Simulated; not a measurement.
# Ir4Cd2, r2SCAN: a self-consistent calculation at fixed positions

Program: an electronic-structure code (development build), plane waves with its own PAW datasets. The cell is a known structure type with other elements put in, at an estimated volume. It was generated, and needn't be a real material.

## Input

Lengths are in Å, energies in eV and positions fractional. Keys for the starting density, mixing and convergence are left out.

```yaml
crystal:
  lattice:
    - [0.0, 3.736292, 3.736292]
    - [3.736292, 0.0, 3.736292]
    - [3.736292, 3.736292, 0.0]
  atoms:
    - { symbol: Ir, position: [0.625, 0.625, 0.625] }
    - { symbol: Ir, position: [0.125, 0.625, 0.625] }
    - { symbol: Ir, position: [0.625, 0.625, 0.125] }
    - { symbol: Ir, position: [0.625, 0.125, 0.625] }
    - { symbol: Cd, position: [0.0, 0.0, 0.0] }
    - { symbol: Cd, position: [0.25, 0.25, 0.25] }
kpoints:
  mp_grid: { grid: [4, 4, 4], shift: [0.0, 0.0, 0.0] }
magnetization:
  spin_polarized: false
scf:
  occupations: { method: gaussian, width: 0.0765 }
  lower_state_search: "off"
hamiltonian:
  pseudopotentials: { kind: paw }
  xc: r2scan
basis:
  ecutwfc: 500
```

## Result

- Free energy: -64329.7682 eV per cell, -10721.6280 eV per atom (its zero depends on the PAW datasets)
- Energy extrapolated to zero smearing: -64329.7509 eV per cell
- Valence electrons: 108
- k-points at the start of the run: 8
- Spin: not polarised

Electrons near each atom are the smooth valence density's integral over a sphere (radii in Å: Ir 1.40, Cd 1.40). The spheres may overlap, only waves up to 11 Å⁻¹ are summed, and the values aren't ionic charges.

| Atom | Electrons |
|---|---|
| Ir 1 | 16.09 |
| Ir 2 | 16.09 |
| Ir 3 | 16.09 |
| Ir 4 | 16.09 |
| Cd 5 | 18.62 |
| Cd 6 | 18.62 |

Long-wave Fourier components of the smooth valence density, as its integral over the cell times exp(-iG·r), in electrons:

| h k l | d, Å | Re | Im |
|---|---|---|---|
| 0 1 0 | 4.314 | -2.13 | 2.13 |
| 1 0 0 | 4.314 | -2.13 | 2.13 |
| 1 1 1 | 4.314 | -2.13 | -2.13 |
| 0 0 1 | 4.314 | -2.13 | 2.13 |
| 0 1 -1 | 2.642 | 24.3 | 0.00 |
| 1 0 -1 | 2.642 | 24.3 | 0.00 |
| 1 1 2 | 2.642 | 24.3 | 0.00 |
| 1 2 1 | 2.642 | 24.3 | 0.00 |
| 1 -1 0 | 2.642 | 24.3 | 0.00 |
| 2 1 1 | 2.642 | 24.3 | 0.00 |
| 0 1 2 | 2.253 | 20.5 | 20.5 |
| 0 2 1 | 2.253 | 20.5 | 20.5 |
| 1 0 2 | 2.253 | 20.5 | 20.5 |
| 1 2 2 | 2.253 | 20.5 | -20.5 |

This state isn't known to be the ground state.
